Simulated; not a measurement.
# NdF3Rb, LDA +U with spin-orbit coupling: a self-consistent calculation at fixed positions

Program: an electronic-structure code (development build), plane waves with its own PAW datasets. The cell is a known structure type with other elements put in, at an estimated volume, with no exact symmetry. It was generated, and needn't be a real material.

## Input

Lengths are in Å, energies in eV and positions fractional. Keys for the starting density, mixing and convergence are left out.

```yaml
crystal:
  lattice:
    - [4.98464506, 0.0, 0.0]
    - [0.0, 4.98464506, 0.0]
    - [0.0, 0.0, 4.98464506]
  atoms:
    - { symbol: Nd, position: [0.995587572, 0.007048832, 0.012521751] }
    - { symbol: F, position: [0.500622526, 0.994742236, 0.011850542] }
    - { symbol: F, position: [0.998842571, 0.496042128, 0.995117884] }
    - { symbol: F, position: [0.001232693, 0.006740905, 0.499818168] }
    - { symbol: Rb, position: [0.494674851, 0.497076141, 0.503441667] }
kpoints:
  mp_grid: { grid: [4, 4, 4], shift: [0.0, 0.0, 0.0] }
magnetization:
  noncollinear: true
  spin_orbit: true
scf:
  occupations: { method: fermi_dirac, width: 0.0231 }
hamiltonian:
  pseudopotentials: { kind: paw_fr }
  xc: lda
  hubbard:
    projectors: all-electron-ortho-atomic
    sites: [{ species: Nd, l: f, u_eff: 5.42 }]
basis:
  ecutwfc: 420
```

## Result

- Free energy: -12707.4831 eV per cell, -2541.4966 eV per atom (its zero depends on the PAW datasets)
- Energy extrapolated to zero smearing: -12707.4779 eV per cell
- Valence electrons: 44
- k-points at the start of the run: 36
- Spin: spinor wavefunctions, with every site's spin moment under 0.01 μB

Electrons near each atom are the smooth valence density's integral over a sphere (radii in Å: Nd 1.40, F 0.96, Rb 1.40). The spheres may overlap, only waves up to 11 Å⁻¹ are summed, and the values aren't ionic charges.

| Atom | Electrons |
|---|---|
| Nd 1 | 11.57 |
| F 2 | 6.65 |
| F 3 | 6.65 |
| F 4 | 6.65 |
| Rb 5 | 7.41 |

Eigenvalues of the Hubbard occupation matrices (spin and orbital together):

- Nd 1 4f: 0.00 0.00 0.00 0.00 0.01 0.01 0.01 0.01 0.01 0.01 0.90 0.90 1.00 1.00

Long-wave Fourier components of the smooth valence density, as its integral over the cell times exp(-iG·r), in electrons:

| h k l | d, Å | Re | Im |
|---|---|---|---|
| 0 0 1 | 4.985 | 10.3 | -0.96 |
| 0 1 0 | 4.985 | 10.3 | -0.80 |
| 1 0 0 | 4.985 | 10.3 | 0.09 |
| 0 1 1 | 3.525 | 6.93 | -1.33 |
| 0 1 -1 | 3.525 | 6.95 | 1.42 |
| 1 0 1 | 3.525 | 6.99 | 0.39 |
| 1 0 -1 | 3.525 | 6.95 | 0.61 |
| 1 1 0 | 3.525 | 6.98 | -0.54 |
| 1 -1 0 | 3.525 | 6.97 | 1.19 |
| 1 1 1 | 2.878 | -13.7 | -0.56 |
| 1 1 -1 | 2.878 | -13.7 | -0.18 |
| 1 -1 1 | 2.878 | -13.6 | 0.32 |
| 1 -1 -1 | 2.878 | -13.7 | 0.70 |
| 0 0 2 | 2.492 | 23.0 | -1.37 |

A later search on this cell and these settings reached a state 375 meV per atom lower, so the state above isn't the ground state. An open f shell has many self-consistent states, and a run often ends in a higher one.
